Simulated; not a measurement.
# Ag9Fe9Te18, PBE: a self-consistent calculation at fixed positions

Program: an electronic-structure code (development build), plane waves with its own PAW datasets. The cell is a slab in vacuum. It was generated, and needn't be a real material.

## Input

Lengths are in Å, energies in eV and positions fractional. Keys for the starting density, mixing and convergence are left out.

```yaml
crystal:
  lattice:
    - [7.527411, 0.0, 0.0]
    - [-0.048683, 5.629862, 0.0]
    - [0.0, 0.0, 35.58246495]
  atoms:
    - { symbol: Ag, position: [0.470283, 0.995825, 0.3872791] }
    - { symbol: Ag, position: [0.96127, 0.989011, 0.57721434] }
    - { symbol: Ag, position: [0.479271, 0.959735, 0.76111829] }
    - { symbol: Fe, position: [0.715481, 0.50791, 0.3021551] }
    - { symbol: Fe, position: [0.226583, 0.477872, 0.48185586] }
    - { symbol: Fe, position: [0.72411, 0.454051, 0.66016502] }
    - { symbol: Fe, position: [0.966276, 0.520744, 0.39090846] }
    - { symbol: Fe, position: [0.467476, 0.447028, 0.57609815] }
    - { symbol: Fe, position: [0.970277, 0.447705, 0.75115691] }
    - { symbol: Fe, position: [0.205585, 0.506602, 0.29658332] }
    - { symbol: Fe, position: [0.728833, 0.540629, 0.48643572] }
    - { symbol: Fe, position: [0.235117, 0.464395, 0.66105491] }
    - { symbol: Te, position: [0.706717, 0.746631, 0.24125296] }
    - { symbol: Te, position: [0.228223, 0.731225, 0.4215122] }
    - { symbol: Te, position: [0.750111, 0.730308, 0.60815869] }
    - { symbol: Te, position: [0.190611, 0.732445, 0.23888171] }
    - { symbol: Te, position: [0.702728, 0.801526, 0.42315389] }
    - { symbol: Te, position: [0.227101, 0.748482, 0.61129248] }
    - { symbol: Te, position: [0.458484, 0.735978, 0.3295468] }
    - { symbol: Te, position: [0.982554, 0.698306, 0.51070513] }
    - { symbol: Te, position: [0.478337, 0.752283, 0.69525195] }
    - { symbol: Te, position: [0.732006, 0.239941, 0.35590055] }
    - { symbol: Te, position: [0.215604, 0.200703, 0.54427925] }
    - { symbol: Te, position: [0.736445, 0.175202, 0.72317835] }
    - { symbol: Te, position: [0.948579, 0.253208, 0.26843752] }
    - { symbol: Te, position: [0.469227, 0.230731, 0.45264526] }
    - { symbol: Te, position: [0.975391, 0.222883, 0.63630833] }
    - { symbol: Te, position: [0.230538, 0.258968, 0.35884715] }
    - { symbol: Te, position: [0.697222, 0.221411, 0.54346608] }
    - { symbol: Te, position: [0.243015, 0.238082, 0.72332641] }
    - { symbol: Ag, position: [0.458459, 0.245889, 0.27115168] }
    - { symbol: Ag, position: [0.995307, 0.213055, 0.45528501] }
    - { symbol: Ag, position: [0.48751, 0.197881, 0.63094214] }
    - { symbol: Ag, position: [0.940528, 0.744365, 0.32738268] }
    - { symbol: Ag, position: [0.466764, 0.726721, 0.51795542] }
    - { symbol: Ag, position: [0.993831, 0.725558, 0.69462749] }
kpoints:
  mp_grid: { grid: [3, 3, 1], shift: [0.5, 0.0, 0.0] }
magnetization:
  spin_polarized: false
scf:
  occupations: { method: fermi_dirac }
  lower_state_search: "off"
hamiltonian:
  pseudopotentials: { kind: paw }
  xc: pbe
efield:
  axis: 3
  dipole_correction: true
  amplitude: -0.189
basis:
  ecutwfc: 420
```

## Result

- Free energy: -234257.1354 eV per cell, -6507.1426 eV per atom (its zero depends on the PAW datasets)
- Energy extrapolated to zero smearing: -234256.2283 eV per cell
- Valence electrons: 603
- k-points at the start of the run: 5
- Spin: not polarised

Electrons near each atom are the smooth valence density's integral over a sphere (radii in Å: Ag 1.40, Fe 1.40, Te 1.40). The spheres may overlap, only waves up to 11 Å⁻¹ are summed, and the values aren't ionic charges.

| Atom | Electrons |
|---|---|
| Ag 1 | 18.66 |
| Ag 2 | 18.62 |
| Ag 3 | 18.08 |
| Fe 4 | 16.02 |
| Fe 5 | 15.84 |
| Fe 6 | 15.74 |
| Fe 7 | 15.48 |
| Fe 8 | 15.69 |
| Fe 9 | 15.33 |
| Fe 10 | 15.81 |
| Fe 11 | 15.73 |
| Fe 12 | 15.83 |
| Te 13 | 13.95 |
| Te 14 | 14.13 |
| Te 15 | 14.22 |
| Te 16 | 13.98 |
| Te 17 | 14.15 |
| Te 18 | 14.14 |
| Te 19 | 14.16 |
| Te 20 | 14.24 |
| Te 21 | 14.06 |
| Te 22 | 14.15 |
| Te 23 | 14.13 |
| Te 24 | 14.10 |
| Te 25 | 14.00 |
| Te 26 | 14.09 |
| Te 27 | 14.23 |
| Te 28 | 14.11 |
| Te 29 | 14.12 |
| Te 30 | 14.10 |
| Ag 31 | 17.90 |
| Ag 32 | 17.94 |
| Ag 33 | 18.08 |
| Ag 34 | 18.07 |
| Ag 35 | 18.01 |
| Ag 36 | 17.97 |

Long-wave Fourier components of the smooth valence density, as the integral over the cell of the density times exp(-iG·r), in electrons:

| h k l | d, Å | Re | Im |
|---|---|---|---|
| 0 0 1 | 35.583 | -345 | -2.44 |
| 0 0 2 | 17.791 | -54.3 | -6.87 |
| 0 0 3 | 11.861 | 110 | 13.2 |
| 0 0 4 | 8.896 | 42.7 | -3.81 |
| 1 0 0 | 7.527 | -4.07 | -0.64 |
| 1 0 1 | 7.364 | 3.41 | 0.41 |
| 1 0 -1 | 7.364 | -0.42 | 2.97 |
| 0 0 5 | 7.117 | -53.9 | -9.31 |
| 1 0 2 | 6.932 | -0.87 | -7.56 |
| 1 0 -2 | 6.932 | -0.51 | -1.27 |
| 1 0 3 | 6.355 | -1.57 | 4.91 |
| 1 0 -3 | 6.355 | 8.47 | 7.02 |
| 0 0 6 | 5.930 | -29.6 | 13.1 |
| 1 0 4 | 5.746 | 10.6 | 8.49 |

This state isn't known to be the ground state. Spin polarisation was switched off, and a magnetic state may lie much lower.
